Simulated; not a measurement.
# Bi2O2Hf2, a composed functional: a self-consistent calculation at fixed positions

Program: an electronic-structure code (development build), plane waves with its own PAW datasets. The cell is a known structure type with other elements put in, then strained and with its atoms displaced. It was generated, and needn't be a real material.

## Input

Lengths are in Å, energies in eV and positions fractional. Keys for the starting density, mixing and convergence are left out.

```yaml
crystal:
  lattice:
    - [3.466593, -0.043246, 0.003037]
    - [-0.043246, 3.608951, -0.02864]
    - [0.006923, -0.065279, 8.355556]
  atoms:
    - { symbol: Bi, position: [0.981432, 0.535662, 0.113854] }
    - { symbol: Bi, position: [0.507743, 0.006787, 0.863639] }
    - { symbol: O, position: [0.992676, 0.00292, 0.00312] }
    - { symbol: O, position: [0.458938, 0.480416, 0.996721] }
    - { symbol: Hf, position: [0.02917, 0.447223, 0.662877] }
    - { symbol: Hf, position: [0.483134, 0.979609, 0.330286] }
kpoints:
  mp_grid: { grid: [5, 5, 2], shift: [0.0, 0.5, 0.5] }
magnetization:
  spin_polarized: false
scf:
  occupations: { method: gaussian, width: 0.1143 }
  lower_state_search: "off"
hamiltonian:
  pseudopotentials: { kind: paw }
  xc: { exchange: rpbe, correlation: pbe }
basis:
  ecutwfc: 420
```

## Result

- Free energy: -57417.1462 eV per cell, -9569.5244 eV per atom (its zero depends on the PAW datasets)
- Energy extrapolated to zero smearing: -57417.1309 eV per cell
- Valence electrons: 94
- k-points at the start of the run: 25
- Spin: not polarised

Electrons near each atom are the smooth valence density's integral over a sphere (radii in Å: Bi 1.40, O 0.95, Hf 1.40). The spheres may overlap, only waves up to 11 Å⁻¹ are summed, and the values aren't ionic charges.

| Atom | Electrons |
|---|---|
| Bi 1 | 13.69 |
| Bi 2 | 13.42 |
| O 3 | 6.02 |
| O 4 | 6.02 |
| Hf 5 | 23.87 |
| Hf 6 | 23.84 |

Long-wave Fourier components of the smooth valence density, as its integral over the cell times exp(-iG·r), in electrons:

| h k l | d, Å | Re | Im |
|---|---|---|---|
| 0 0 1 | 8.355 | 6.01 | 0.85 |
| 0 0 2 | 4.177 | -10.5 | -0.85 |
| 0 1 0 | 3.608 | 1.15 | -2.82 |
| 1 0 0 | 3.466 | -0.10 | -4.94 |
| 0 1 -1 | 3.331 | -9.26 | 21.5 |
| 0 1 1 | 3.293 | 8.29 | -16.3 |
| 1 0 1 | 3.203 | 1.88 | 21.5 |
| 1 0 -1 | 3.200 | -1.09 | -16.1 |
| 0 0 3 | 2.785 | 31.1 | -0.07 |
| 0 1 -2 | 2.752 | 1.11 | -40.1 |
| 0 1 2 | 2.709 | -7.99 | 41.4 |
| 1 0 2 | 2.669 | 2.67 | -39.8 |
| 1 0 -2 | 2.666 | 3.91 | 42.6 |
| 1 -1 0 | 2.530 | -33.0 | 6.50 |

This state isn't known to be the ground state.
